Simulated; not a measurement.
# CaGa4, a composed functional: a self-consistent calculation at fixed positions

Program: an electronic-structure code (development build), plane waves with its own PAW datasets. The cell is a known structure type with other elements put in, then strained and with its atoms displaced. It was generated, and needn't be a real material.

## Input

Lengths are in Å, energies in eV and positions fractional. Keys for the starting density, mixing and convergence are left out.

```yaml
crystal:
  lattice:
    - [0.008615, 4.311689, -0.057932]
    - [4.505497, 0.008615, 0.042773]
    - [2.205275, 2.230284, -5.0857]
  atoms:
    - { symbol: Ca, position: [0.038364, 0.00242, 0.941803] }
    - { symbol: Ga, position: [0.473788, 0.370802, 0.227319] }
    - { symbol: Ga, position: [0.582135, 0.619613, 0.778853] }
    - { symbol: Ga, position: [0.715509, 0.26727, 0.470751] }
    - { symbol: Ga, position: [0.240267, 0.793218, 0.488] }
kpoints:
  mp_grid: { grid: [3, 3, 2], shift: [0, 0, 0] }
magnetization:
  spin_polarized: false
scf:
  occupations: { method: fermi_dirac, width: 0.0629 }
hamiltonian:
  pseudopotentials: { kind: paw }
  xc:
    exchange: pbe
    correlation: pbe
    exx: { coeff: 0.23, omega: 0.236 }
basis:
  ecutwfc: 420
```

## Result

The hybrid ran on the mesh above. Its free energy and density were then corrected to a 5×4×4 mesh, by adding the change that a PBE run showed between the two meshes.

- Free energy: -16951.3158 eV per cell, -3390.2632 eV per atom (its zero depends on the PAW datasets)
- Valence electrons: 62
- k-points at the start of the run: 10
- Spin: not polarised

Electrons near each atom are the smooth valence density's integral over a sphere (radii in Å: Ca 1.40, Ga 1.40). The spheres may overlap, only waves up to 11 Å⁻¹ are summed, and the values aren't ionic charges.

| Atom | Electrons |
|---|---|
| Ca 1 | 8.43 |
| Ga 2 | 12.58 |
| Ga 3 | 12.23 |
| Ga 4 | 12.36 |
| Ga 5 | 12.10 |

Long-wave Fourier components of the smooth valence density, as its integral over the cell times exp(-iG·r), in electrons:

| h k l | d, Å | Re | Im |
|---|---|---|---|
| 0 0 1 | 5.076 | -11.4 | -0.17 |
| 0 1 0 | 4.148 | -6.35 | -0.89 |
| 0 1 1 | 4.088 | -13.4 | 2.41 |
| 1 0 1 | 4.007 | -0.43 | 3.54 |
| 1 0 0 | 3.929 | -14.3 | 1.56 |
| 1 1 1 | 3.121 | 5.13 | -3.75 |
| 1 -1 0 | 3.108 | 4.36 | -10.8 |
| 0 1 -1 | 2.732 | 14.3 | -1.28 |
| 1 0 2 | 2.698 | 14.7 | -1.75 |
| 1 -1 1 | 2.691 | 15.6 | 9.33 |
| 0 1 2 | 2.680 | 14.6 | 3.48 |
| 1 1 2 | 2.666 | 18.3 | 6.09 |
| 1 1 0 | 2.652 | 28.8 | -3.16 |
| 1 0 -1 | 2.627 | 7.36 | -3.30 |

This state isn't known to be the ground state.
